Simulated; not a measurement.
# BrBi2O4Yb, PBEsol +U: a self-consistent calculation at fixed positions

Program: an electronic-structure code (development build), plane waves with its own PAW datasets. The cell matches entry 1526529 of the Crystallography Open Database, at 1.004 times its volume per atom.

## Input

Lengths are in Å, energies in eV and positions fractional. Keys for the starting density, mixing and convergence are left out.

```yaml
crystal:
  lattice:
    - [3.853519, 0.0, 0.0]
    - [0.0, 3.853519, 0.0]
    - [0.0, 0.0, 9.140957]
  atoms:
    - { symbol: Br, position: [0.0, 0.0, 0.5] }
    - { symbol: Bi, position: [0.5, 0.5, 0.7293] }
    - { symbol: Bi, position: [0.5, 0.5, 0.2707] }
    - { symbol: O, position: [0.5, 0.0, 0.851] }
    - { symbol: O, position: [0.0, 0.5, 0.851] }
    - { symbol: O, position: [0.5, 0.0, 0.149] }
    - { symbol: O, position: [0.0, 0.5, 0.149] }
    - { symbol: Yb, position: [0.0, 0.0, 0.0] }
kpoints:
  mp_grid: { grid: [5, 5, 2], shift: [0.5, 0.5, 0.5] }
magnetization:
  spin_polarized: true
scf:
  occupations: { method: gaussian, width: 0.2194 }
hamiltonian:
  pseudopotentials: { kind: paw }
  xc: pbesol
  hubbard:
    projectors: all-electron-ortho-atomic
    sites:
      - { species: Yb, l: f, u_eff: 6.49 }
      - { species: O, l: p, u_eff: 0.0 }
    v: [{ species: [Yb, O], l: [f, p], v: 0.78, r_cut: 2.831 }]
basis:
  ecutwfc: 420
```

## Result

- Free energy: -43144.5651 eV per cell, -5393.0706 eV per atom (its zero depends on the PAW datasets)
- Energy extrapolated to zero smearing: -43144.5651 eV per cell
- Valence electrons: 85
- k-points at the start of the run: 6
- Spin: collinear
- Total spin moment of the cell: about 1.0 μB

Electrons near each atom are the smooth valence density's integral over a sphere (radii in Å: Br 1.40, Bi 1.40, O 0.95, Yb 1.40). The spheres may overlap, only waves up to 11 Å⁻¹ are summed, and the values aren't ionic charges. The spin moments are the program's own, from other spheres that don't overlap.

| Atom | Electrons | Spin moment, μB |
|---|---|---|
| Br 1 | 6.05 | 0.00 |
| Bi 2 | 12.77 | 0.00 |
| Bi 3 | 12.77 | 0.00 |
| O 4 | 5.68 | 0.01 |
| O 5 | 5.68 | 0.01 |
| O 6 | 5.68 | 0.01 |
| O 7 | 5.68 | 0.01 |
| Yb 8 | 21.99 | 0.94 |

Long-wave Fourier components of the smooth valence density, as its integral over the cell times exp(-iG·r), in electrons:

| h k l | d, Å | Re | Im |
|---|---|---|---|
| 0 0 1 | 9.141 | 26.6 | 0.00 |
| 0 0 2 | 4.571 | -2.83 | 0.00 |
| 0 1 0 | 3.853 | 3.22 | 0.00 |
| 1 0 0 | 3.853 | 3.22 | 0.00 |
| 0 1 1 | 3.551 | 16.6 | 0.00 |
| 0 1 -1 | 3.551 | 16.6 | 0.00 |
| 1 0 1 | 3.551 | 16.6 | 0.00 |
| 1 0 -1 | 3.551 | 16.6 | 0.00 |
| 0 0 3 | 3.047 | 2.38 | 0.00 |
| 0 1 2 | 2.946 | 33.7 | 0.00 |
| 0 1 -2 | 2.946 | 33.7 | 0.00 |
| 1 0 2 | 2.946 | 33.7 | 0.00 |
| 1 0 -2 | 2.946 | 33.7 | 0.00 |
| 1 1 0 | 2.725 | 14.8 | 0.00 |

This state isn't known to be the ground state.
